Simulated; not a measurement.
# Si8Li4Ca3Eu, PBE: a self-consistent calculation at fixed positions

Program: an electronic-structure code (development build), plane waves with its own PAW datasets. The cell is a crystal's, with a point defect. It was generated, and needn't be a real material.

## Input

Lengths are in Å, energies in eV and positions fractional. Keys for the starting density, mixing and convergence are left out.

```yaml
crystal:
  lattice:
    - [8.12386, 0.002504, -0.07404]
    - [0.001193, 3.781571, -0.050642]
    - [-0.099184, -0.142465, 10.843012]
  atoms:
    - { symbol: Si, position: [0.247964, 0.286627, 0.414024] }
    - { symbol: Si, position: [0.256997, 0.738483, 0.934906] }
    - { symbol: Si, position: [0.721181, 0.213488, 0.074575] }
    - { symbol: Si, position: [0.783743, 0.751007, 0.578295] }
    - { symbol: Li, position: [0.993828, 0.251545, 0.602527] }
    - { symbol: Li, position: [0.493477, 0.75736, 0.101473] }
    - { symbol: Li, position: [0.500859, 0.290909, 0.899546] }
    - { symbol: Li, position: [0.993947, 0.785491, 0.383301] }
    - { symbol: Si, position: [0.664322, 0.251401, 0.687823] }
    - { symbol: Si, position: [0.855636, 0.755297, 0.167353] }
    - { symbol: Si, position: [0.152462, 0.241842, 0.817451] }
    - { symbol: Si, position: [0.351735, 0.753085, 0.30493] }
    - { symbol: Ca, position: [0.141145, 0.171789, 0.141956] }
    - { symbol: Ca, position: [0.372937, 0.760719, 0.638339] }
    - { symbol: Ca, position: [0.632009, 0.278299, 0.353731] }
    - { symbol: Eu, position: [0.87339, 0.778774, 0.855931] }
kpoints:
  mp_grid: { grid: [3, 5, 2], shift: [0.0, 0.5, 0.5] }
magnetization:
  spin_polarized: false
scf:
  occupations: { method: fermi_dirac }
  lower_state_search: "off"
hamiltonian:
  pseudopotentials: { kind: paw }
  xc: pbe
basis:
  ecutwfc: 420
```

## Result

- Free energy: -20121.9003 eV per cell, -1257.6188 eV per atom (its zero depends on the PAW datasets)
- Energy extrapolated to zero smearing: -20121.4131 eV per cell
- Valence electrons: 91
- k-points at the start of the run: 15
- Spin: not polarised

Electrons near each atom are the smooth valence density's integral over a sphere (radii in Å: Si 1.40, Li 1.40, Ca 1.40, Eu 1.40). The spheres may overlap, only waves up to 11 Å⁻¹ are summed, and the values aren't ionic charges.

| Atom | Electrons |
|---|---|
| Si 1 | 3.32 |
| Si 2 | 3.32 |
| Si 3 | 3.36 |
| Si 4 | 3.31 |
| Li 5 | 2.79 |
| Li 6 | 2.85 |
| Li 7 | 2.75 |
| Li 8 | 2.70 |
| Si 9 | 3.31 |
| Si 10 | 3.35 |
| Si 11 | 3.34 |
| Si 12 | 3.39 |
| Ca 13 | 8.51 |
| Ca 14 | 8.40 |
| Ca 15 | 8.43 |
| Eu 16 | 14.75 |

Long-wave Fourier components of the smooth valence density, as its integral over the cell times exp(-iG·r), in electrons:

| h k l | d, Å | Re | Im |
|---|---|---|---|
| 0 0 1 | 10.839 | 5.22 | 4.57 |
| 1 0 0 | 8.123 | 4.42 | 4.32 |
| 1 0 -1 | 6.558 | 15.2 | -2.44 |
| 1 0 1 | 6.444 | 5.91 | 6.55 |
| 0 0 2 | 5.419 | -7.01 | 4.90 |
| 1 0 -2 | 4.547 | 10.6 | -5.30 |
| 1 0 2 | 4.471 | -13.0 | 2.82 |
| 2 0 0 | 4.061 | -4.09 | 6.20 |
| 2 0 -1 | 3.826 | 18.5 | 0.97 |
| 2 0 1 | 3.781 | -19.4 | 2.51 |
| 0 1 0 | 3.781 | 4.57 | 5.62 |
| 0 0 3 | 3.613 | -3.34 | 2.52 |
| 0 1 -1 | 3.599 | 18.1 | 3.60 |
| 0 1 1 | 3.541 | -11.0 | 2.99 |

This state isn't known to be the ground state.
